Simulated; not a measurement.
# S4MnGa2, PBEsol +U with spin-orbit coupling: a self-consistent calculation at fixed positions

Program: an electronic-structure code (development build), plane waves with its own PAW datasets. The cell is a known structure type with other elements put in, then strained and with its atoms displaced. It was generated, and needn't be a real material.

## Input

Lengths are in Å, energies in eV and positions fractional. Keys for the starting density, mixing and convergence are left out.

```yaml
crystal:
  lattice:
    - [0.052033, 5.47268, 0.147639]
    - [5.400821, 0.052033, -0.103413]
    - [2.824447, 2.622417, -5.084769]
  atoms:
    - { symbol: S, position: [0.376206, 0.358369, 0.760139] }
    - { symbol: S, position: [0.632628, 0.139597, 0.230188] }
    - { symbol: S, position: [0.856346, 0.881814, 0.75719] }
    - { symbol: S, position: [0.126302, 0.623416, 0.241099] }
    - { symbol: Mn, position: [0.238561, 0.743588, 0.505192], spin: 4.5, spin_axis: [0.0095, 0.99959, 0.02697] }
    - { symbol: Ga, position: [0.7543, 0.241748, 0.497846] }
    - { symbol: Ga, position: [0.003112, 0.007956, 0.995905] }
kpoints:
  mp_grid: { grid: [4, 4, 4], shift: [0.0, 0.5, 0.0] }
magnetization:
  noncollinear: true
  spin_orbit: true
scf:
  occupations: { method: fermi_dirac }
hamiltonian:
  pseudopotentials: { kind: paw_fr }
  xc: pbesol
  hubbard:
    projectors: all-electron-ortho-atomic
    sites: [{ species: Mn, l: d, u: 6.77, j: 0.41 }]
basis:
  ecutwfc: 420
```

## Result

- Free energy: -14897.9813 eV per cell, -2128.2830 eV per atom (its zero depends on the PAW datasets)
- Energy extrapolated to zero smearing: -14897.9813 eV per cell
- Valence electrons: 65
- k-points at the start of the run: 64
- Spin: spinor wavefunctions
- Total spin moment of the cell: about (0.1, 5.0, 0.1) μB

Electrons near each atom are the smooth valence density's integral over a sphere (radii in Å: S 1.32, Mn 1.40, Ga 1.40). The spheres may overlap, only waves up to 11 Å⁻¹ are summed, and the values aren't ionic charges. The spin moments are the program's own, under a smooth weight round each atom that overlaps its neighbours', so an atom can show some of a neighbour's spin and they needn't add up to the total.

| Atom | Electrons | Spin moment (x, y, z), μB |
|---|---|---|
| S 1 | 5.43 | 0.00, 0.06, 0.00 |
| S 2 | 5.36 | 0.00, 0.04, 0.00 |
| S 3 | 5.49 | 0.00, 0.04, 0.00 |
| S 4 | 5.44 | 0.00, 0.06, 0.00 |
| Mn 5 | 14.15 | 0.04, 4.22, 0.11 |
| Ga 6 | 12.36 | 0.00, 0.02, 0.00 |
| Ga 7 | 12.38 | 0.00, 0.02, 0.00 |

Eigenvalues of the Hubbard occupation matrices (spin and orbital together):

- Mn 5 3d: 0.02 0.03 0.06 0.07 0.08 0.99 0.99 0.99 0.99 1.00

Long-wave Fourier components of the smooth valence density, as its integral over the cell times exp(-iG·r), in electrons:

| h k l | d, Å | Re | Im |
|---|---|---|---|
| 0 0 1 | 5.098 | -11.4 | 0.57 |
| 1 0 0 | 4.931 | 11.8 | -1.37 |
| 0 1 1 | 4.849 | 10.6 | -1.47 |
| 1 0 1 | 4.711 | 9.62 | 1.34 |
| 0 1 0 | 4.695 | 11.0 | 0.39 |
| 1 1 1 | 3.881 | -11.5 | -1.85 |
| 1 -1 0 | 3.801 | -11.4 | 0.85 |
| 1 -1 -1 | 3.148 | 29.0 | -11.6 |
| 1 1 0 | 3.104 | 28.7 | 12.0 |
| 1 1 2 | 3.072 | 29.2 | -10.2 |
| 1 0 -1 | 2.960 | 7.36 | 1.26 |
| 1 -1 1 | 2.956 | 27.7 | 10.1 |
| 0 1 2 | 2.928 | 9.48 | 1.43 |
| 0 1 -1 | 2.827 | 8.92 | -2.51 |

This state isn't known to be the ground state.
